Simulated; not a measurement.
# H8N4Na4, a composed functional: a self-consistent calculation at fixed positions

Program: an electronic-structure code (development build), plane waves with its own PAW datasets. The cell is strained, with displaced atoms. It was generated, and needn't be a real material.

## Input

Lengths are in Å, energies in eV and positions fractional. Keys for the starting density, mixing and convergence are left out.

```yaml
crystal:
  lattice:
    - [-4.548404, -0.014811, 4.094632]
    - [4.536899, 0.019195, 4.08186]
    - [0.014114, 5.294013, 4.091089]
  atoms:
    - { symbol: H, position: [0.316028, 0.399664, 0.897558] }
    - { symbol: H, position: [0.285986, 0.206323, 0.115787] }
    - { symbol: H, position: [0.605898, 0.677036, 0.097373] }
    - { symbol: H, position: [0.802069, 0.696307, 0.893206] }
    - { symbol: H, position: [0.397329, 0.813383, 0.660127] }
    - { symbol: H, position: [0.443112, 0.04097, 0.405281] }
    - { symbol: H, position: [0.176984, 0.604704, 0.358049] }
    - { symbol: H, position: [0.969153, 0.543284, 0.599834] }
    - { symbol: "N", position: [0.222088, 0.24585, 0.97889] }
    - { symbol: "N", position: [0.759171, 0.762036, 0.001425] }
    - { symbol: "N", position: [0.539369, 0.020775, 0.487874] }
    - { symbol: "N", position: [0.978829, 0.479807, 0.508827] }
    - { symbol: Na, position: [0.842532, 0.862303, 0.312024] }
    - { symbol: Na, position: [0.156117, 0.158524, 0.676844] }
    - { symbol: Na, position: [0.898393, 0.382268, 0.212603] }
    - { symbol: Na, position: [0.60458, 0.102535, 0.797199] }
kpoints:
  mp_grid: { grid: [4, 4, 4], shift: [0.0, 0.5, 0.5] }
magnetization:
  spin_polarized: false
scf:
  occupations: { method: fermi_dirac }
  lower_state_search: "off"
hamiltonian:
  pseudopotentials: { kind: paw }
  xc: { exchange: { slater: 0.67, rpw86: 0.33 }, correlation: lda }
basis:
  ecutwfc: 420
```

## Result

- Free energy: -7572.3238 eV per cell, -473.2702 eV per atom (its zero depends on the PAW datasets)
- Energy extrapolated to zero smearing: -7572.3238 eV per cell
- Valence electrons: 64
- k-points at the start of the run: 32
- Spin: not polarised

Electrons near each atom are the smooth valence density's integral over a sphere (radii in Å: H 0.66, N 1.02, Na 1.40). The spheres may overlap, only waves up to 11 Å⁻¹ are summed, and the values aren't ionic charges.

| Atom | Electrons |
|---|---|
| H 1 | 1.37 |
| H 2 | 0.87 |
| H 3 | 1.40 |
| H 4 | 1.16 |
| H 5 | 0.71 |
| H 6 | 1.12 |
| H 7 | 0.81 |
| H 8 | 1.40 |
| N 9 | 5.33 |
| N 10 | 5.51 |
| N 11 | 5.14 |
| N 12 | 5.33 |
| Na 13 | 8.37 |
| Na 14 | 8.34 |
| Na 15 | 8.38 |
| Na 16 | 8.34 |

Long-wave Fourier components of the smooth valence density, as its integral over the cell times exp(-iG·r), in electrons:

| h k l | d, Å | Re | Im |
|---|---|---|---|
| 0 0 1 | 5.292 | -2.05 | 0.20 |
| 1 0 0 | 5.286 | 9.02 | 10.0 |
| 0 1 1 | 5.278 | 7.47 | 8.53 |
| 1 0 1 | 5.266 | 8.59 | -9.22 |
| 0 1 0 | 5.252 | 9.08 | -10.5 |
| 1 -1 0 | 4.543 | 0.00 | 3.05 |
| 1 1 1 | 4.088 | -0.24 | -1.76 |
| 1 -1 -1 | 3.460 | 8.59 | -0.21 |
| 1 -1 1 | 3.434 | 10.9 | 0.55 |
| 1 1 2 | 3.237 | -28.4 | -0.76 |
| 1 1 0 | 3.233 | -25.1 | 0.28 |
| 1 0 -1 | 3.058 | -13.4 | 11.3 |
| 0 1 2 | 3.058 | -12.1 | 12.6 |
| 1 0 2 | 3.047 | -12.2 | -12.3 |

This state isn't known to be the ground state.
